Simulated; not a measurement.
# TeIPb, HSE06: a self-consistent calculation at fixed positions

Program: an electronic-structure code (development build), plane waves with its own PAW datasets. The cell is a known structure type with other elements put in, at an estimated volume. It was generated, and needn't be a real material.

## Input

Lengths are in Å, energies in eV and positions fractional. Keys for the starting density, mixing and convergence are left out.

```yaml
crystal:
  lattice:
    - [4.355244, 0.0, 0.0]
    - [-2.177622, 3.771755, 0.0]
    - [0.0, 0.0, 6.849538]
  atoms:
    - { symbol: Te, position: [0.6667, 0.3333, 0.4227] }
    - { symbol: I, position: [0.3333, 0.6667, 0.7214] }
    - { symbol: Pb, position: [0.0, 0.0, 0.0] }
kpoints:
  mp_grid: { grid: [3, 3, 2], shift: [0, 0, 0] }
magnetization:
  spin_polarized: false
scf:
  occupations: { method: cold, width: 0.0197 }
hamiltonian:
  pseudopotentials: { kind: paw }
  xc: hse06
basis:
  ecutwfc: 420
```

## Result

The hybrid ran on the mesh above. Its free energy and density were then corrected to a 5×5×3 mesh, by adding the change that a PBE run showed between the two meshes.

- Free energy: -26410.8895 eV per cell, -8803.6298 eV per atom (its zero depends on the PAW datasets)
- Valence electrons: 47
- k-points at the start of the run: 8
- Spin: not polarised

Electrons near each atom are the smooth valence density's integral over a sphere (radii in Å: Te 1.40, I 1.40, Pb 1.40). The spheres may overlap, only waves up to 11 Å⁻¹ are summed, and the values aren't ionic charges.

| Atom | Electrons |
|---|---|
| Te 1 | 13.92 |
| I 2 | 15.07 |
| Pb 3 | 11.82 |

Long-wave Fourier components of the smooth valence density, as its integral over the cell times exp(-iG·r), in electrons:

| h k l | d, Å | Re | Im |
|---|---|---|---|
| 0 0 1 | 6.849 | -3.26 | 8.16 |
| 0 1 0 | 3.772 | -2.47 | 0.70 |
| 1 0 0 | 3.772 | -2.47 | -0.70 |
| 1 -1 0 | 3.772 | -2.47 | 0.72 |
| 0 0 2 | 3.425 | 3.67 | 4.70 |
| 0 1 1 | 3.304 | 0.18 | 3.10 |
| 0 1 -1 | 3.304 | 27.0 | 9.10 |
| 1 0 1 | 3.304 | 27.0 | -9.10 |
| 1 0 -1 | 3.304 | 0.18 | -3.10 |
| 1 -1 1 | 3.304 | 0.20 | 3.07 |
| 1 -1 -1 | 3.304 | 27.0 | 9.09 |
| 0 1 2 | 2.535 | 16.1 | -12.6 |
| 0 1 -2 | 2.535 | -0.22 | -9.11 |
| 1 0 2 | 2.535 | -0.22 | 9.11 |

This state isn't known to be the ground state.
